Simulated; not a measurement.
# N2Bi2Ca6, PBE: a self-consistent calculation at fixed positions

Program: an electronic-structure code (development build), plane waves with its own PAW datasets. The cell is disordered. It was generated, and needn't be a real material.

## Input

Lengths are in Å, energies in eV and positions fractional. Keys for the starting density, mixing and convergence are left out.

```yaml
crystal:
  lattice:
    - [7.08797, -0.211433, -0.782276]
    - [0.108003, 6.677066, -0.741262]
    - [0.234222, 0.212347, 5.624459]
  atoms:
    - { symbol: "N", position: [0.220373, 0.146964, 0.72806] }
    - { symbol: "N", position: [0.734602, 0.168605, 0.748319] }
    - { symbol: Bi, position: [0.085103, 0.494971, 0.236534] }
    - { symbol: Bi, position: [0.748418, 0.414322, 0.457975] }
    - { symbol: Ca, position: [0.436412, 0.725084, 0.454682] }
    - { symbol: Ca, position: [0.627323, 0.876377, 0.984782] }
    - { symbol: Ca, position: [0.381841, 0.177888, 0.329679] }
    - { symbol: Ca, position: [0.957524, 0.011256, 0.395373] }
    - { symbol: Ca, position: [0.104548, 0.818415, 0.88772] }
    - { symbol: Ca, position: [0.471853, 0.419677, 0.874712] }
kpoints:
  mp_grid: { grid: [3, 3, 3], shift: [0.0, 0.5, 0.5] }
magnetization:
  spin_polarized: false
scf:
  occupations: { method: fermi_dirac }
  lower_state_search: "off"
hamiltonian:
  pseudopotentials: { kind: paw }
  xc: pbe
basis:
  ecutwfc: 420
```

## Result

- Free energy: -36459.7214 eV per cell, -3645.9721 eV per atom (its zero depends on the PAW datasets)
- Energy extrapolated to zero smearing: -36459.6015 eV per cell
- Valence electrons: 100
- k-points at the start of the run: 14
- Spin: not polarised

Electrons near each atom are the smooth valence density's integral over a sphere (radii in Å: N 1.02, Bi 1.40, Ca 1.40). The spheres may overlap, only waves up to 11 Å⁻¹ are summed, and the values aren't ionic charges.

| Atom | Electrons |
|---|---|
| N 1 | 4.44 |
| N 2 | 4.45 |
| Bi 3 | 12.97 |
| Bi 4 | 12.96 |
| Ca 5 | 8.56 |
| Ca 6 | 8.48 |
| Ca 7 | 8.56 |
| Ca 8 | 8.47 |
| Ca 9 | 8.47 |
| Ca 10 | 8.50 |

Long-wave Fourier components of the smooth valence density, as its integral over the cell times exp(-iG·r), in electrons:

| h k l | d, Å | Re | Im |
|---|---|---|---|
| 1 0 0 | 7.117 | -2.15 | -1.20 |
| 0 1 0 | 6.701 | -5.79 | -5.32 |
| 0 0 1 | 5.605 | -9.59 | -8.64 |
| 1 -1 0 | 4.894 | -2.60 | -3.50 |
| 1 1 0 | 4.863 | 6.01 | 1.18 |
| 1 0 -1 | 4.560 | 2.05 | 2.48 |
| 0 1 -1 | 4.461 | 5.18 | 0.89 |
| 1 0 1 | 4.262 | -4.72 | -14.1 |
| 0 1 1 | 4.154 | 3.73 | 18.6 |
| 1 1 -1 | 3.870 | -9.13 | 2.42 |
| 1 -1 1 | 3.696 | 8.05 | 11.9 |
| 1 -1 -1 | 3.678 | -3.37 | -3.74 |
| 2 0 0 | 3.558 | 5.45 | -6.74 |
| 1 1 1 | 3.504 | -8.95 | 30.6 |

This state isn't known to be the ground state.
